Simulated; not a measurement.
# Ta2O7K2Sr, PBE: a self-consistent calculation at fixed positions

Program: an electronic-structure code (development build), plane waves with its own PAW datasets. The cell is strained, with displaced atoms. It was generated, and needn't be a real material.

## Input

Lengths are in Å, energies in eV and positions fractional. Keys for the starting density, mixing and convergence are left out.

```yaml
crystal:
  lattice:
    - [-0.031296, 3.996163, -0.063567]
    - [4.134627, -0.031296, 0.013148]
    - [2.015735, 2.156151, -11.280452]
  atoms:
    - { symbol: Ta, position: [0.404359, 0.393091, 0.18411] }
    - { symbol: Ta, position: [0.614459, 0.597703, 0.812377] }
    - { symbol: O, position: [0.654381, 0.679046, 0.652359] }
    - { symbol: O, position: [0.313657, 0.316285, 0.352469] }
    - { symbol: O, position: [0.480731, 0.506237, 0.003763] }
    - { symbol: O, position: [0.106131, 0.587943, 0.826645] }
    - { symbol: O, position: [0.588555, 0.063904, 0.827399] }
    - { symbol: O, position: [0.897467, 0.413323, 0.169804] }
    - { symbol: O, position: [0.411009, 0.929975, 0.174526] }
    - { symbol: K, position: [0.197941, 0.165314, 0.613201] }
    - { symbol: K, position: [0.801826, 0.811851, 0.390986] }
    - { symbol: Sr, position: [0.005009, 0.016407, 0.999037] }
kpoints:
  mp_grid: { grid: [5, 5, 2], shift: [0.0, 0.0, 0.5] }
magnetization:
  spin_polarized: false
scf:
  occupations: { method: fermi_dirac }
  lower_state_search: "off"
hamiltonian:
  pseudopotentials: { kind: paw }
  xc: pbe
basis:
  ecutwfc: 420
```

## Result

- Free energy: -30471.4137 eV per cell, -2539.2845 eV per atom (its zero depends on the PAW datasets)
- Energy extrapolated to zero smearing: -30471.4137 eV per cell
- Valence electrons: 96
- k-points at the start of the run: 25
- Spin: not polarised

Electrons near each atom are the smooth valence density's integral over a sphere (radii in Å: Ta 1.40, O 0.95, K 1.40, Sr 1.40). The spheres may overlap, only waves up to 11 Å⁻¹ are summed, and the values aren't ionic charges.

| Atom | Electrons |
|---|---|
| Ta 1 | 11.88 |
| Ta 2 | 11.92 |
| O 3 | 5.74 |
| O 4 | 5.68 |
| O 5 | 5.74 |
| O 6 | 5.78 |
| O 7 | 5.73 |
| O 8 | 5.78 |
| O 9 | 5.74 |
| K 10 | 7.84 |
| K 11 | 7.83 |
| Sr 12 | 8.01 |

Long-wave Fourier components of the smooth valence density, as the integral over the cell of the density times exp(-iG·r), in electrons:

| h k l | d, Å | Re | Im |
|---|---|---|---|
| 0 0 1 | 11.251 | 15.9 | 0.28 |
| 0 0 2 | 5.625 | -14.6 | -0.46 |
| 0 1 0 | 4.071 | -10.8 | -0.30 |
| 0 1 1 | 4.062 | -16.7 | -0.62 |
| 1 0 1 | 3.954 | -13.0 | -0.34 |
| 1 0 0 | 3.912 | -13.7 | -0.67 |
| 0 0 3 | 3.750 | -8.17 | -1.64 |
| 0 1 -1 | 3.630 | 4.69 | -1.08 |
| 0 1 2 | 3.611 | 1.53 | -0.58 |
| 1 0 2 | 3.572 | 3.11 | 0.42 |
| 1 0 -1 | 3.481 | 3.52 | -0.14 |
| 0 1 -2 | 3.054 | 16.4 | -0.29 |
| 0 1 3 | 3.035 | 15.9 | 1.64 |
| 1 0 3 | 3.035 | 16.4 | -1.70 |

This state isn't known to be the ground state.
